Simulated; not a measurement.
# Lu6Eu2, r2SCAN: a self-consistent calculation at fixed positions

Program: an electronic-structure code (development build), plane waves with its own PAW datasets. The cell is a known structure type with other elements put in, then strained and with its atoms displaced. It was generated, and needn't be a real material.

## Input

Lengths are in Å, energies in eV and positions fractional. Keys for the starting density, mixing and convergence are left out.

```yaml
crystal:
  lattice:
    - [6.672112, 0.002178, 0.014352]
    - [-3.33417, 5.763099, -0.011935]
    - [0.011723, -0.004488, 5.462213]
  atoms:
    - { symbol: Lu, position: [0.843554, 0.652275, 0.237054] }
    - { symbol: Lu, position: [0.153457, 0.838931, 0.766276] }
    - { symbol: Lu, position: [0.34437, 0.173305, 0.249612] }
    - { symbol: Lu, position: [0.160541, 0.356931, 0.742974] }
    - { symbol: Lu, position: [0.822717, 0.146066, 0.24394] }
    - { symbol: Lu, position: [0.672849, 0.859445, 0.790514] }
    - { symbol: Eu, position: [0.31131, 0.65941, 0.271969] }
    - { symbol: Eu, position: [0.673065, 0.356306, 0.750937] }
kpoints:
  mp_grid: { grid: [3, 3, 4], shift: [0.0, 0.0, 0.0] }
magnetization:
  spin_polarized: false
scf:
  occupations: { method: fermi_dirac }
  lower_state_search: standard
hamiltonian:
  pseudopotentials: { kind: paw }
  xc: r2scan
basis:
  ecutwfc: 500
```

## Result

- Free energy: -106006.3718 eV per cell, -13250.7965 eV per atom (its zero depends on the PAW datasets)
- Energy extrapolated to zero smearing: -106006.1559 eV per cell
- Valence electrons: 184
- k-points at the start of the run: 19
- Spin: not polarised

Electrons near each atom are the smooth valence density's integral over a sphere (radii in Å: Lu 1.40, Eu 1.40). The spheres may overlap, only waves up to 11 Å⁻¹ are summed, and the values aren't ionic charges.

| Atom | Electrons |
|---|---|
| Lu 1 | 23.00 |
| Lu 2 | 22.98 |
| Lu 3 | 22.94 |
| Lu 4 | 22.96 |
| Lu 5 | 22.98 |
| Lu 6 | 22.97 |
| Eu 7 | 14.92 |
| Eu 8 | 14.92 |

Long-wave Fourier components of the smooth valence density, as its integral over the cell times exp(-iG·r), in electrons:

| h k l | d, Å | Re | Im |
|---|---|---|---|
| 1 0 0 | 5.776 | 11.9 | 2.04 |
| 1 -1 0 | 5.773 | 1.84 | -0.72 |
| 0 1 0 | 5.764 | 6.54 | 0.27 |
| 0 0 1 | 5.462 | 7.66 | -0.63 |
| 1 -1 1 | 3.977 | -13.7 | 0.04 |
| 1 0 1 | 3.974 | 12.3 | 10.2 |
| 0 1 -1 | 3.968 | 19.0 | 6.01 |
| 1 0 -1 | 3.963 | -12.0 | 3.96 |
| 0 1 1 | 3.962 | -8.66 | 4.92 |
| 1 -1 -1 | 3.959 | 17.8 | -0.80 |
| 2 -1 0 | 3.336 | -16.0 | -0.34 |
| 1 1 0 | 3.331 | -15.5 | 11.5 |
| 1 -2 0 | 3.329 | -14.4 | 7.59 |
| 2 0 0 | 2.888 | -57.3 | -1.54 |

This state isn't known to be the ground state.
